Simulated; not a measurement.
# Yb2F2, PBE: a self-consistent calculation at fixed positions

Program: an electronic-structure code (development build), plane waves with its own PAW datasets. The cell is a known structure type with other elements put in, at an estimated volume. It was generated, and needn't be a real material.

## Input

Lengths are in Å, energies in eV and positions fractional. Keys for the starting density, mixing and convergence are left out.

```yaml
crystal:
  lattice:
    - [2.41412608, 4.82825215, 2.41412608]
    - [2.41412608, 0.0, 2.41412608]
    - [-2.41412608, 0.0, 2.41412608]
  atoms:
    - { symbol: Yb, position: [0.0, 0.0, 0.0], spin: 1.0 }
    - { symbol: Yb, position: [0.5, 0.0, 0.5], spin: -1.0 }
    - { symbol: F, position: [0.0, 0.5, 0.5] }
    - { symbol: F, position: [0.5, 0.5, 0.0] }
kpoints:
  mp_grid: { grid: [4, 6, 5], shift: [0.0, 0.0, 0.5] }
magnetization:
  spin_polarized: true
scf:
  occupations: { method: fermi_dirac, width: 0.0448 }
  lower_state_search: "off"
hamiltonian:
  pseudopotentials: { kind: paw }
  xc: pbe
basis:
  ecutwfc: 420
```

## Result

- Free energy: -29209.0851 eV per cell, -7302.2713 eV per atom (its zero depends on the PAW datasets)
- Energy extrapolated to zero smearing: -29209.0763 eV per cell
- Valence electrons: 62
- k-points at the start of the run: 42
- Spin: collinear, with every site's spin moment under 0.01 μB

Electrons near each atom are the smooth valence density's integral over a sphere (radii in Å: Yb 1.40, F 0.96). The spheres may overlap, only waves up to 11 Å⁻¹ are summed, and the values aren't ionic charges.

| Atom | Electrons |
|---|---|
| Yb 1 | 22.31 |
| Yb 2 | 22.31 |
| F 3 | 6.74 |
| F 4 | 6.74 |

Long-wave Fourier components of the smooth valence density, as its integral over the cell times exp(-iG·r), in electrons:

| h k l | d, Å | Re | Im |
|---|---|---|---|
| 0 1 0 | 2.788 | 21.2 | 0.00 |
| 1 0 -1 | 2.788 | 21.2 | 0.00 |
| 2 1 0 | 2.788 | 21.2 | 0.00 |
| 1 0 1 | 2.788 | 21.2 | 0.00 |
| 1 1 -1 | 2.414 | 37.8 | 0.00 |
| 1 1 1 | 2.414 | 37.8 | 0.00 |
| 2 0 0 | 2.414 | 37.8 | 0.00 |
| 0 0 2 | 1.707 | 26.2 | 0.00 |
| 2 2 0 | 1.707 | 26.2 | 0.00 |
| 3 1 -1 | 1.707 | 26.2 | 0.00 |
| 1 -1 -1 | 1.707 | 26.2 | 0.00 |
| 3 1 1 | 1.707 | 26.2 | 0.00 |
| 1 -1 1 | 1.707 | 26.2 | 0.00 |
| 0 1 2 | 1.456 | 10.1 | 0.00 |

This state isn't known to be the ground state.
